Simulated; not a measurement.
# V2O4, r2SCAN +U: a self-consistent calculation at fixed positions

Program: an electronic-structure code (development build), plane waves with its own PAW datasets. The cell is a known structure type with other elements put in, at an estimated volume. It was generated, and needn't be a real material.

## Input

Lengths are in Å, energies in eV and positions fractional. Keys for the starting density, mixing and convergence are left out.

```yaml
crystal:
  lattice:
    - [4.64414297, 0.0, 0.0]
    - [0.0, 4.64414297, 0.0]
    - [0.0, 0.0, 3.05283517]
  atoms:
    - { symbol: V, position: [0.0, 0.0, 0.0], spin: 1.0 }
    - { symbol: V, position: [0.5, 0.5, 0.5], spin: 1.0 }
    - { symbol: O, position: [0.304, 0.304, 0.0] }
    - { symbol: O, position: [0.696, 0.696, 0.0] }
    - { symbol: O, position: [0.804, 0.196, 0.5] }
    - { symbol: O, position: [0.196, 0.804, 0.5] }
kpoints:
  mp_grid: { grid: [4, 4, 6], shift: [0.5, 0.5, 0.0] }
magnetization:
  spin_polarized: true
scf:
  occupations: { method: fermi_dirac }
hamiltonian:
  pseudopotentials: { kind: paw }
  xc: r2scan
  hubbard:
    projectors: all-electron-ortho-atomic
    sites: [{ species: V, l: d, u_eff: 6.6 }]
basis:
  ecutwfc: 500
```

## Result

- Free energy: -8103.2914 eV per cell, -1350.5486 eV per atom (its zero depends on the PAW datasets)
- Energy extrapolated to zero smearing: -8103.2913 eV per cell
- Valence electrons: 50
- k-points at the start of the run: 48 (the crystal's symmetry wasn't imposed)
- Spin: collinear
- Total spin moment of the cell: about 2.0 μB

Electrons near each atom are the smooth valence density's integral over a sphere (radii in Å: V 1.40, O 0.95). The spheres may overlap, only waves up to 11 Å⁻¹ are summed, and the values aren't ionic charges. The spin moments are the program's own, from other spheres that don't overlap.

| Atom | Electrons | Spin moment, μB |
|---|---|---|
| V 1 | 12.54 | 1.01 |
| V 2 | 12.54 | 1.01 |
| O 3 | 5.76 | -0.12 |
| O 4 | 5.76 | -0.12 |
| O 5 | 5.76 | -0.12 |
| O 6 | 5.76 | -0.12 |

Long-wave Fourier components of the smooth valence density, as its integral over the cell times exp(-iG·r), in electrons:

| h k l | d, Å | Re | Im |
|---|---|---|---|
| 1 1 0 | 3.284 | 19.0 | 0.00 |
| 1 -1 0 | 3.284 | 19.0 | 0.00 |
| 0 1 1 | 2.551 | 8.81 | 0.00 |
| 0 1 -1 | 2.551 | 8.81 | 0.00 |
| 1 0 1 | 2.551 | 8.81 | 0.00 |
| 1 0 -1 | 2.551 | 8.81 | 0.00 |
| 0 2 0 | 2.322 | 1.83 | 0.00 |
| 2 0 0 | 2.322 | 1.83 | 0.00 |
| 1 1 1 | 2.236 | -12.4 | 0.00 |
| 1 1 -1 | 2.236 | -12.4 | 0.00 |
| 1 -1 1 | 2.236 | 12.4 | 0.00 |
| 1 -1 -1 | 2.236 | 12.4 | 0.00 |
| 1 2 0 | 2.077 | 7.78 | 0.00 |
| 1 -2 0 | 2.077 | -7.78 | 0.00 |

This state isn't known to be the ground state.
